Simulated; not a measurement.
# GeAg2Se4Ba, r2SCAN: a self-consistent calculation at fixed positions

Program: an electronic-structure code (development build), plane waves with its own PAW datasets. The cell is a known structure type with other elements put in, then strained and with its atoms displaced. It was generated, and needn't be a real material.

## Input

Lengths are in Å, energies in eV and positions fractional. Keys for the starting density, mixing and convergence are left out.

```yaml
crystal:
  lattice:
    - [-3.415414, 3.465252, 4.030686]
    - [3.447578, -3.388358, 3.992589]
    - [3.442465, 3.415408, -3.965196]
  atoms:
    - { symbol: Ge, position: [0.497905, 0.498892, 0.002843] }
    - { symbol: Ag, position: [0.753126, 0.254427, 0.497456] }
    - { symbol: Ag, position: [0.246102, 0.752666, 0.49332] }
    - { symbol: Se, position: [0.526655, 0.537904, 0.37358] }
    - { symbol: Se, position: [0.463775, 0.837367, 0.000337] }
    - { symbol: Se, position: [0.166202, 0.166361, 0.638116] }
    - { symbol: Se, position: [0.835952, 0.453872, 0.993546] }
    - { symbol: Ba, position: [0.001657, 0.000407, 0.00755] }
kpoints:
  mp_grid: { grid: [4, 4, 4], shift: [0.5, 0.5, 0.0] }
magnetization:
  spin_polarized: false
scf:
  occupations: { method: fermi_dirac }
  lower_state_search: "off"
hamiltonian:
  pseudopotentials: { kind: paw }
  xc: r2scan
basis:
  ecutwfc: 500
```

## Result

- Free energy: -47393.3495 eV per cell, -5924.1687 eV per atom (its zero depends on the PAW datasets)
- Energy extrapolated to zero smearing: -47393.3495 eV per cell
- Valence electrons: 126
- k-points at the start of the run: 32
- Spin: not polarised

Electrons near each atom are the smooth valence density's integral over a sphere (radii in Å: Ge 1.40, Ag 1.40, Se 1.40, Ba 1.40). The spheres may overlap, only waves up to 11 Å⁻¹ are summed, and the values aren't ionic charges.

| Atom | Electrons |
|---|---|
| Ge 1 | 13.87 |
| Ag 2 | 18.06 |
| Ag 3 | 18.07 |
| Se 4 | 15.35 |
| Se 5 | 15.32 |
| Se 6 | 15.35 |
| Se 7 | 15.29 |
| Ba 8 | 7.35 |

Long-wave Fourier components of the smooth valence density, as the integral over the cell of the density times exp(-iG·r), in electrons:

| h k l | d, Å | Re | Im |
|---|---|---|---|
| 1 0 0 | 5.272 | -17.8 | -1.14 |
| 0 1 0 | 5.247 | -18.2 | -0.96 |
| 1 0 -1 | 5.206 | -17.3 | -0.62 |
| 0 1 -1 | 5.174 | -18.4 | -1.03 |
| 0 0 1 | 4.887 | -5.20 | -0.24 |
| 1 -1 0 | 4.849 | -6.50 | 0.73 |
| 1 1 -1 | 4.011 | -30.2 | 1.60 |
| 1 -1 -1 | 3.445 | 8.26 | -0.10 |
| 1 -1 1 | 3.440 | 10.1 | 1.27 |
| 1 1 0 | 3.130 | 37.9 | -36.1 |
| 2 0 -1 | 3.103 | 35.8 | 35.5 |
| 0 2 -1 | 3.079 | 36.3 | 35.2 |
| 1 1 -2 | 3.072 | 37.6 | -36.2 |
| 1 0 1 | 2.901 | -0.16 | 23.3 |

This state isn't known to be the ground state.
